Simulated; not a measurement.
# Tl2Ce4Cl2C6, a composed functional: a self-consistent calculation at fixed positions

Program: an electronic-structure code (development build), plane waves with its own PAW datasets. The cell is a known structure type with other elements put in, at an estimated volume. It was generated, and needn't be a real material.

## Input

Lengths are in Å, energies in eV and positions fractional. Keys for the starting density, mixing and convergence are left out.

```yaml
crystal:
  lattice:
    - [3.99248633, 0.0, 0.0]
    - [-1.99624367, 3.45759699, 0.0]
    - [0.0, 0.0, 19.15356471]
  atoms:
    - { symbol: Tl, position: [0.66667, 0.33333, 0.75] }
    - { symbol: Tl, position: [0.33333, 0.66667, 0.25] }
    - { symbol: Ce, position: [0.33333, 0.66667, 0.60842] }
    - { symbol: Ce, position: [0.66667, 0.33333, 0.10842] }
    - { symbol: Ce, position: [0.33333, 0.66667, 0.89158] }
    - { symbol: Ce, position: [0.66667, 0.33333, 0.39158] }
    - { symbol: Cl, position: [0.0, 0.0, 0.5] }
    - { symbol: Cl, position: [0.0, 0.0, 0.0] }
    - { symbol: C, position: [0.66667, 0.33333, 0.6353] }
    - { symbol: C, position: [0.33333, 0.66667, 0.1353] }
    - { symbol: C, position: [0.66667, 0.33333, 0.8647] }
    - { symbol: C, position: [0.33333, 0.66667, 0.3647] }
    - { symbol: C, position: [0.33333, 0.66667, 0.75] }
    - { symbol: C, position: [0.66667, 0.33333, 0.25] }
kpoints:
  mp_grid: { grid: [5, 5, 1], shift: [0.0, 0.0, 0.5] }
magnetization:
  spin_polarized: false
scf:
  occupations: { method: cold, width: 0.0323 }
  lower_state_search: "off"
hamiltonian:
  pseudopotentials: { kind: paw }
  xc: { exchange: { rpw86: 0.69, rpbe: 0.31 }, correlation: pbe }
basis:
  ecutwfc: 420
```

## Result

- Free energy: -53185.8381 eV per cell, -3798.9884 eV per atom (its zero depends on the PAW datasets)
- Energy extrapolated to zero smearing: -53185.8373 eV per cell
- Valence electrons: 112
- k-points at the start of the run: 5
- Spin: not polarised

Electrons near each atom are the smooth valence density's integral over a sphere (radii in Å: Tl 1.40, Ce 1.40, Cl 1.28, C 1.06). The spheres may overlap, only waves up to 11 Å⁻¹ are summed, and the values aren't ionic charges.

| Atom | Electrons |
|---|---|
| Tl 1 | 11.58 |
| Tl 2 | 11.58 |
| Ce 3 | 9.48 |
| Ce 4 | 9.48 |
| Ce 5 | 9.48 |
| Ce 6 | 9.48 |
| Cl 7 | 6.27 |
| Cl 8 | 6.27 |
| C 9 | 3.77 |
| C 10 | 3.77 |
| C 11 | 3.77 |
| C 12 | 3.77 |
| C 13 | 3.55 |
| C 14 | 3.55 |

Long-wave Fourier components of the smooth valence density, as its integral over the cell times exp(-iG·r), in electrons:

| h k l | d, Å | Re | Im |
|---|---|---|---|
| 0 0 2 | 9.577 | -12.0 | 0.00 |
| 0 0 4 | 4.788 | -5.60 | 0.00 |
| 0 1 0 | 3.458 | -19.3 | 0.00 |
| 1 0 0 | 3.458 | -19.3 | 0.00 |
| 1 -1 0 | 3.458 | -19.3 | 0.00 |
| 0 1 1 | 3.403 | 3.79 | 0.00 |
| 0 1 -1 | 3.403 | -3.79 | 0.00 |
| 1 0 1 | 3.403 | -3.79 | 0.00 |
| 1 0 -1 | 3.403 | 3.79 | 0.00 |
| 1 -1 1 | 3.403 | 3.79 | 0.00 |
| 1 -1 -1 | 3.403 | -3.79 | 0.00 |
| 0 1 2 | 3.252 | 16.5 | 0.00 |
| 0 1 -2 | 3.252 | 16.5 | 0.00 |
| 1 0 2 | 3.252 | 16.5 | 0.00 |

This state isn't known to be the ground state.
